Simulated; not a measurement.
# GdSbBa2O6, PBE +U: a self-consistent calculation at fixed positions

Program: an electronic-structure code (development build), plane waves with its own PAW datasets. The cell is a known structure type with other elements put in, at an estimated volume. It was generated, and needn't be a real material.

## Input

Lengths are in Å, energies in eV and positions fractional. Keys for the starting density, mixing and convergence are left out.

```yaml
crystal:
  lattice:
    - [0.0, 4.27107934, 4.27107934]
    - [4.27107934, 0.0, 4.27107934]
    - [4.27107934, 4.27107934, 0.0]
  atoms:
    - { symbol: Gd, position: [0.0, 0.0, 0.0], spin: 7.0 }
    - { symbol: Sb, position: [0.5, 0.5, 0.5] }
    - { symbol: Ba, position: [0.25, 0.25, 0.25] }
    - { symbol: Ba, position: [0.75, 0.75, 0.75] }
    - { symbol: O, position: [0.731791527, 0.268208473, 0.268208473] }
    - { symbol: O, position: [0.268208473, 0.731791527, 0.731791527] }
    - { symbol: O, position: [0.268208473, 0.731791527, 0.268208473] }
    - { symbol: O, position: [0.731791527, 0.268208473, 0.731791527] }
    - { symbol: O, position: [0.268208473, 0.268208473, 0.731791527] }
    - { symbol: O, position: [0.731791527, 0.731791527, 0.268208473] }
kpoints:
  mp_grid: { grid: [4, 4, 4], shift: [0.0, 0.0, 0.0] }
magnetization:
  spin_polarized: true
scf:
  occupations: { method: fermi_dirac }
hamiltonian:
  pseudopotentials: { kind: paw }
  xc: pbe
  hubbard:
    projectors: all-electron-ortho-atomic
    sites: [{ species: Gd, l: f, u_eff: 6.75 }]
basis:
  ecutwfc: 420
```

## Result

- Free energy: -31131.3686 eV per cell, -3113.1369 eV per atom (its zero depends on the PAW datasets)
- Energy extrapolated to zero smearing: -31131.3686 eV per cell
- Valence electrons: 89
- k-points at the start of the run: 8
- Spin: collinear
- Total spin moment of the cell: about 7.0 μB

Electrons near each atom are the smooth valence density's integral over a sphere (radii in Å: Gd 1.40, Sb 1.40, Ba 1.40, O 0.95). The spheres may overlap, only waves up to 11 Å⁻¹ are summed, and the values aren't ionic charges. The spin moments are the program's own, from other spheres that don't overlap.

| Atom | Electrons | Spin moment, μB |
|---|---|---|
| Gd 1 | 15.86 | 6.85 |
| Sb 2 | 14.05 | 0.00 |
| Ba 3 | 7.34 | 0.00 |
| Ba 4 | 7.34 | 0.00 |
| O 5 | 5.72 | -0.01 |
| O 6 | 5.72 | -0.01 |
| O 7 | 5.72 | -0.01 |
| O 8 | 5.72 | -0.01 |
| O 9 | 5.72 | -0.01 |
| O 10 | 5.72 | -0.01 |

Eigenvalues of the Hubbard occupation matrices (spin up; spin down):

- Gd 1 4f: 1.00 1.00 1.00 1.00 1.00 1.00 1.00; 0.00 0.01 0.01 0.01 0.01 0.01 0.01

Long-wave Fourier components of the smooth valence density, as its integral over the cell times exp(-iG·r), in electrons:

| h k l | d, Å | Re | Im |
|---|---|---|---|
| 0 0 1 | 4.932 | -1.37 | 0.00 |
| 0 1 0 | 4.932 | -1.37 | 0.00 |
| 1 0 0 | 4.932 | -1.37 | 0.00 |
| 1 1 1 | 4.932 | -1.37 | 0.00 |
| 0 1 1 | 4.271 | 23.9 | 0.00 |
| 1 0 1 | 4.271 | 23.9 | 0.00 |
| 1 1 0 | 4.271 | 23.9 | 0.00 |
| 0 1 -1 | 3.020 | 17.4 | 0.00 |
| 1 0 -1 | 3.020 | 17.4 | 0.00 |
| 1 1 2 | 3.020 | 17.4 | 0.00 |
| 1 2 1 | 3.020 | 17.4 | 0.00 |
| 1 -1 0 | 3.020 | 17.4 | 0.00 |
| 2 1 1 | 3.020 | 17.4 | 0.00 |
| 0 1 2 | 2.576 | 2.24 | 0.00 |

This state isn't known to be the ground state.
